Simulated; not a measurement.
# Co4Ga4Dy4, PBE: a self-consistent calculation at fixed positions

Program: an electronic-structure code (development build), plane waves with its own PAW datasets. The cell is a known structure type with other elements put in, then strained and with its atoms displaced. It was generated, and needn't be a real material.

## Input

Lengths are in Å, energies in eV and positions fractional. Keys for the starting density, mixing and convergence are left out.

```yaml
crystal:
  lattice:
    - [7.090045, 0.016233, -0.01025]
    - [0.010127, 4.61251, -0.02865]
    - [-0.010261, -0.045972, 7.152256]
  atoms:
    - { symbol: Co, position: [0.793776, 0.245933, 0.597445] }
    - { symbol: Co, position: [0.718911, 0.750817, 0.117441] }
    - { symbol: Co, position: [0.29501, 0.225414, 0.910177] }
    - { symbol: Co, position: [0.219709, 0.75973, 0.377191] }
    - { symbol: Ga, position: [0.179141, 0.26229, 0.580155] }
    - { symbol: Ga, position: [0.328852, 0.775463, 0.078162] }
    - { symbol: Ga, position: [0.659085, 0.242852, 0.934432] }
    - { symbol: Ga, position: [0.825922, 0.766567, 0.414454] }
    - { symbol: Dy, position: [0.990597, 0.276088, 0.199452] }
    - { symbol: Dy, position: [0.491125, 0.731947, 0.676631] }
    - { symbol: Dy, position: [0.517575, 0.236479, 0.312354] }
    - { symbol: Dy, position: [0.973268, 0.750104, 0.805588] }
kpoints:
  mp_grid: { grid: [3, 4, 3], shift: [0.5, 0.5, 0.5] }
magnetization:
  spin_polarized: false
scf:
  occupations: { method: fermi_dirac }
  lower_state_search: "off"
hamiltonian:
  pseudopotentials: { kind: paw }
  xc: pbe
basis:
  ecutwfc: 420
```

## Result

- Free energy: -78047.6667 eV per cell, -6503.9722 eV per atom (its zero depends on the PAW datasets)
- Energy extrapolated to zero smearing: -78046.0563 eV per cell
- Valence electrons: 200
- k-points at the start of the run: 18
- Spin: not polarised

Electrons near each atom are the smooth valence density's integral over a sphere (radii in Å: Co 1.39, Ga 1.40, Dy 1.40). The spheres may overlap, only waves up to 11 Å⁻¹ are summed, and the values aren't ionic charges.

| Atom | Electrons |
|---|---|
| Co 1 | 16.52 |
| Co 2 | 16.61 |
| Co 3 | 16.51 |
| Co 4 | 16.51 |
| Ga 5 | 12.03 |
| Ga 6 | 12.14 |
| Ga 7 | 12.09 |
| Ga 8 | 12.22 |
| Dy 9 | 17.92 |
| Dy 10 | 17.93 |
| Dy 11 | 17.95 |
| Dy 12 | 17.88 |

Long-wave Fourier components of the smooth valence density, as its integral over the cell times exp(-iG·r), in electrons:

| h k l | d, Å | Re | Im |
|---|---|---|---|
| 0 0 1 | 7.152 | -1.57 | -6.13 |
| 1 0 0 | 7.090 | -1.87 | 4.48 |
| 1 0 -1 | 5.042 | -7.23 | -1.26 |
| 1 0 1 | 5.028 | -4.36 | -1.46 |
| 0 1 0 | 4.612 | 3.15 | 0.14 |
| 0 1 -1 | 3.899 | 2.74 | 0.58 |
| 1 1 0 | 3.874 | -2.98 | -0.81 |
| 1 -1 0 | 3.858 | -3.46 | -2.82 |
| 0 1 1 | 3.854 | 1.65 | -1.72 |
| 0 0 2 | 3.576 | -6.52 | -1.68 |
| 2 0 0 | 3.545 | -15.1 | 8.71 |
| 1 1 -1 | 3.424 | -13.6 | 0.38 |
| 1 -1 1 | 3.409 | 9.63 | -0.01 |
| 1 1 1 | 3.389 | -15.6 | 0.84 |

This state isn't known to be the ground state.
